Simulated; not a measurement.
# Ni2P2, PBE: a self-consistent calculation at fixed positions

Program: an electronic-structure code (development build), plane waves with its own PAW datasets. The cell is a known structure type with other elements put in, at an estimated volume. It was generated, and needn't be a real material.

## Input

Lengths are in Å, energies in eV and positions fractional. Keys for the starting density, mixing and convergence are left out.

```yaml
crystal:
  lattice:
    - [4.93174541, 2.4658727, 2.4658727]
    - [2.4658727, 4.93174541, 2.4658727]
    - [2.4658727, 2.4658727, 4.93174541]
  atoms:
    - { symbol: Ni, position: [0.0, 0.0, 0.0], spin: 3.0 }
    - { symbol: Ni, position: [0.5, 0.5, 0.5], spin: 3.0 }
    - { symbol: P, position: [0.25, 0.25, 0.25] }
    - { symbol: P, position: [0.75, 0.75, 0.75] }
kpoints:
  mp_grid: { grid: [6, 6, 6], shift: [0.5, 0.5, 0.5] }
magnetization:
  spin_polarized: true
scf:
  occupations: { method: fermi_dirac }
hamiltonian:
  pseudopotentials: { kind: paw }
  xc: pbe
basis:
  ecutwfc: 420
```

## Result

- Free energy: -13190.8907 eV per cell, -3297.7227 eV per atom (its zero depends on the PAW datasets)
- Energy extrapolated to zero smearing: -13190.8445 eV per cell
- Valence electrons: 46
- k-points at the start of the run: 28
- Spin: collinear, with every site's spin moment under 0.01 μB

Electrons near each atom are the smooth valence density's integral over a sphere (radii in Å: Ni 1.38, P 1.39). The spheres may overlap, only waves up to 11 Å⁻¹ are summed, and the values aren't ionic charges.

| Atom | Electrons |
|---|---|
| Ni 1 | 17.54 |
| Ni 2 | 17.54 |
| P 3 | 4.50 |
| P 4 | 4.50 |

Long-wave Fourier components of the smooth valence density, as the integral over the cell of the density times exp(-iG·r), in electrons:

| h k l | d, Å | Re | Im |
|---|---|---|---|
| 1 0 1 | 2.847 | 23.4 | 0.00 |
| 0 1 1 | 2.847 | 23.4 | 0.00 |
| 1 1 0 | 2.847 | 23.4 | 0.00 |
| 2 2 2 | 2.847 | 23.4 | 0.00 |
| 1 1 2 | 2.466 | 26.2 | 0.00 |
| 1 2 1 | 2.466 | 26.2 | 0.00 |
| 2 1 1 | 2.466 | 26.2 | 0.00 |
| 0 1 -1 | 1.744 | 18.5 | 0.00 |
| 1 0 -1 | 1.744 | 18.5 | 0.00 |
| 1 -1 0 | 1.744 | 18.5 | 0.00 |
| 2 3 3 | 1.744 | 18.5 | 0.00 |
| 3 2 3 | 1.744 | 18.5 | 0.00 |
| 3 3 2 | 1.744 | 18.5 | 0.00 |
| 0 0 2 | 1.487 | 15.9 | 0.00 |

This state isn't known to be the ground state.
